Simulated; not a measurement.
# Ni4As8, PBE: a self-consistent calculation at fixed positions

Program: an electronic-structure code (development build), plane waves with its own PAW datasets. The cell is a known structure type with other elements put in, then strained and with its atoms displaced. It was generated, and needn't be a real material.

## Input

Lengths are in Å, energies in eV and positions fractional. Keys for the starting density, mixing and convergence are left out.

```yaml
crystal:
  lattice:
    - [6.027727, 0.026978, -0.005313]
    - [0.026472, 5.846801, 0.074777]
    - [-2.686739, 0.055458, 5.301865]
  atoms:
    - { symbol: Ni, position: [0.273442, 0.013746, 0.300162] }
    - { symbol: Ni, position: [0.724879, 0.516913, 0.216831] }
    - { symbol: Ni, position: [0.714757, 0.002428, 0.710424] }
    - { symbol: Ni, position: [0.265922, 0.46786, 0.76705] }
    - { symbol: As, position: [0.356059, 0.365265, 0.192221] }
    - { symbol: As, position: [0.661496, 0.876263, 0.314068] }
    - { symbol: As, position: [0.644327, 0.644232, 0.806292] }
    - { symbol: As, position: [0.322131, 0.133804, 0.658073] }
    - { symbol: As, position: [0.164753, 0.631603, 0.362708] }
    - { symbol: As, position: [0.841642, 0.139743, 0.138222] }
    - { symbol: As, position: [0.845991, 0.36361, 0.635947] }
    - { symbol: As, position: [0.15534, 0.874773, 0.8822] }
kpoints:
  mp_grid: { grid: [4, 3, 4], shift: [0.0, 0.0, 0.0] }
magnetization:
  spin_polarized: false
scf:
  occupations: { method: fermi_dirac, width: 0.0155 }
  lower_state_search: "off"
hamiltonian:
  pseudopotentials: { kind: paw }
  xc: pbe
basis:
  ecutwfc: 420
```

## Result

- Free energy: -62209.4731 eV per cell, -5184.1228 eV per atom (its zero depends on the PAW datasets)
- Energy extrapolated to zero smearing: -62209.4705 eV per cell
- Valence electrons: 192
- k-points at the start of the run: 26
- Spin: not polarised

Electrons near each atom are the smooth valence density's integral over a sphere (radii in Å: Ni 1.38, As 1.40). The spheres may overlap, only waves up to 11 Å⁻¹ are summed, and the values aren't ionic charges.

| Atom | Electrons |
|---|---|
| Ni 1 | 18.33 |
| Ni 2 | 18.12 |
| Ni 3 | 18.17 |
| Ni 4 | 18.16 |
| As 5 | 14.27 |
| As 6 | 14.29 |
| As 7 | 14.20 |
| As 8 | 14.52 |
| As 9 | 14.16 |
| As 10 | 14.17 |
| As 11 | 14.15 |
| As 12 | 14.06 |

Long-wave Fourier components of the smooth valence density, as the integral over the cell of the density times exp(-iG·r), in electrons:

| h k l | d, Å | Re | Im |
|---|---|---|---|
| 0 1 0 | 5.845 | 1.85 | -4.40 |
| 1 0 0 | 5.374 | -10.4 | -1.29 |
| 0 0 1 | 5.298 | -6.00 | -1.66 |
| 1 0 -1 | 5.101 | 0.90 | 2.72 |
| 1 1 0 | 3.995 | -5.56 | -1.21 |
| 0 1 1 | 3.976 | -2.47 | 2.37 |
| 1 -1 0 | 3.918 | 5.55 | 1.47 |
| 0 1 -1 | 3.877 | -7.20 | 2.78 |
| 1 -1 -1 | 3.855 | 36.5 | -1.20 |
| 1 1 -1 | 3.832 | 34.6 | 2.67 |
| 1 0 1 | 3.130 | 2.36 | 4.32 |
| 2 0 -1 | 3.008 | 1.06 | -2.72 |
| 1 0 -2 | 2.969 | -10.7 | -4.89 |
| 0 2 0 | 2.923 | 43.6 | 0.11 |

This state isn't known to be the ground state. Spin polarisation was switched off, and a magnetic state may lie much lower.
